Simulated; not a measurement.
# Zr2Mg4, PBEsol: a self-consistent calculation at fixed positions

Program: an electronic-structure code (development build), plane waves with its own PAW datasets. The cell is a known structure type with other elements put in, at an estimated volume. It was generated, and needn't be a real material.

## Input

Lengths are in Å, energies in eV and positions fractional. Keys for the starting density, mixing and convergence are left out.

```yaml
crystal:
  lattice:
    - [0.0, 3.721372, 3.721372]
    - [3.721372, 0.0, 3.721372]
    - [3.721372, 3.721372, 0.0]
  atoms:
    - { symbol: Zr, position: [0.0, 0.0, 0.0] }
    - { symbol: Zr, position: [0.25, 0.25, 0.25] }
    - { symbol: Mg, position: [0.625, 0.625, 0.625] }
    - { symbol: Mg, position: [0.125, 0.625, 0.625] }
    - { symbol: Mg, position: [0.625, 0.625, 0.125] }
    - { symbol: Mg, position: [0.625, 0.125, 0.625] }
kpoints:
  mp_grid: { grid: [4, 4, 4], shift: [0.0, 0.0, 0.0] }
magnetization:
  spin_polarized: false
scf:
  occupations: { method: gaussian, width: 0.2484 }
  lower_state_search: "off"
hamiltonian:
  pseudopotentials: { kind: paw }
  xc: pbesol
basis:
  ecutwfc: 420
```

## Result

- Free energy: -15903.1202 eV per cell, -2650.5200 eV per atom (its zero depends on the PAW datasets)
- Energy extrapolated to zero smearing: -15903.0032 eV per cell
- Valence electrons: 64
- k-points at the start of the run: 8
- Spin: not polarised

Electrons near each atom are the smooth valence density's integral over a sphere (radii in Å: Zr 1.40, Mg 1.40). The spheres may overlap, only waves up to 11 Å⁻¹ are summed, and the values aren't ionic charges.

| Atom | Electrons |
|---|---|
| Zr 1 | 10.12 |
| Zr 2 | 10.12 |
| Mg 3 | 9.43 |
| Mg 4 | 9.43 |
| Mg 5 | 9.43 |
| Mg 6 | 9.43 |

Long-wave Fourier components of the smooth valence density, as its integral over the cell times exp(-iG·r), in electrons:

| h k l | d, Å | Re | Im |
|---|---|---|---|
| 0 0 1 | 4.297 | -3.35 | 3.35 |
| 0 1 0 | 4.297 | -3.35 | 3.35 |
| 1 0 0 | 4.297 | -3.35 | 3.35 |
| 1 1 1 | 4.297 | -3.35 | -3.35 |
| 0 1 -1 | 2.631 | 9.87 | 0.00 |
| 1 0 -1 | 2.631 | 9.87 | 0.00 |
| 1 1 2 | 2.631 | 9.87 | 0.00 |
| 1 2 1 | 2.631 | 9.87 | 0.00 |
| 1 -1 0 | 2.631 | 9.87 | 0.00 |
| 2 1 1 | 2.631 | 9.87 | 0.00 |
| 0 1 2 | 2.244 | 12.6 | 12.6 |
| 0 2 1 | 2.244 | 12.6 | 12.6 |
| 1 0 2 | 2.244 | 12.6 | 12.6 |
| 1 1 -1 | 2.244 | 12.6 | -12.6 |

This state isn't known to be the ground state.
